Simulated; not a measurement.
# K2Cl2, Hartree-Fock: a self-consistent calculation at fixed positions

Program: an electronic-structure code (development build), plane waves with its own PAW datasets. The cell is strained, with displaced atoms. It was generated, and needn't be a real material.

## Input

Lengths are in Å, energies in eV and positions fractional. Keys for the starting density, mixing and convergence are left out.

```yaml
crystal:
  lattice:
    - [-6.21503, 3.121059, 3.130399]
    - [3.091728, -0.002727, 3.101551]
    - [3.09598, 3.104969, -0.006979]
  atoms:
    - { symbol: K, position: [0.000211, 0.993301, 0.026359] }
    - { symbol: K, position: [0.517334, 0.50443, 0.499318] }
    - { symbol: Cl, position: [0.251015, 0.80105, 0.754666] }
    - { symbol: Cl, position: [0.749844, 0.278211, 0.254426] }
kpoints:
  mp_grid: { grid: [2, 3, 3], shift: [0, 0, 0] }
magnetization:
  spin_polarized: false
scf:
  occupations: { method: fermi_dirac }
hamiltonian:
  pseudopotentials: { kind: paw }
  xc: hf
basis:
  ecutwfc: 420
```

## Result

The hybrid ran on the mesh above. Its free energy and density were then corrected to a 3×5×5 mesh, by adding the change that a PBE run showed between the two meshes.

- Free energy: -5182.2172 eV per cell, -1295.5543 eV per atom (its zero depends on the PAW datasets)
- Valence electrons: 32
- k-points at the start of the run: 10
- Spin: not polarised

Electrons near each atom are the smooth valence density's integral over a sphere (radii in Å: K 1.40, Cl 1.28). The spheres may overlap, only waves up to 11 Å⁻¹ are summed, and the values aren't ionic charges.

| Atom | Electrons |
|---|---|
| K 1 | 7.84 |
| K 2 | 7.84 |
| Cl 3 | 6.29 |
| Cl 4 | 6.30 |

Long-wave Fourier components of the smooth valence density, as its integral over the cell times exp(-iG·r), in electrons:

| h k l | d, Å | Re | Im |
|---|---|---|---|
| 1 0 0 | 7.199 | 0.00 | 0.81 |
| 0 0 1 | 3.747 | -0.08 | -1.01 |
| 0 1 0 | 3.744 | 0.65 | 0.25 |
| 1 -1 -1 | 3.733 | -0.64 | 1.06 |
| 2 0 0 | 3.600 | 2.54 | -1.23 |
| 1 0 -1 | 3.589 | 2.58 | 0.06 |
| 1 -1 0 | 3.583 | 2.96 | -2.90 |
| 0 1 1 | 3.579 | 3.02 | 1.59 |
| 1 1 0 | 3.111 | 17.7 | -2.39 |
| 1 0 1 | 3.110 | 17.9 | -1.64 |
| 2 -1 -1 | 3.101 | 17.5 | 1.66 |
| 2 0 -1 | 2.856 | 0.10 | 1.85 |
| 1 1 1 | 2.851 | 0.48 | -0.10 |
| 2 -1 0 | 2.851 | -0.33 | 0.59 |

This state isn't known to be the ground state.
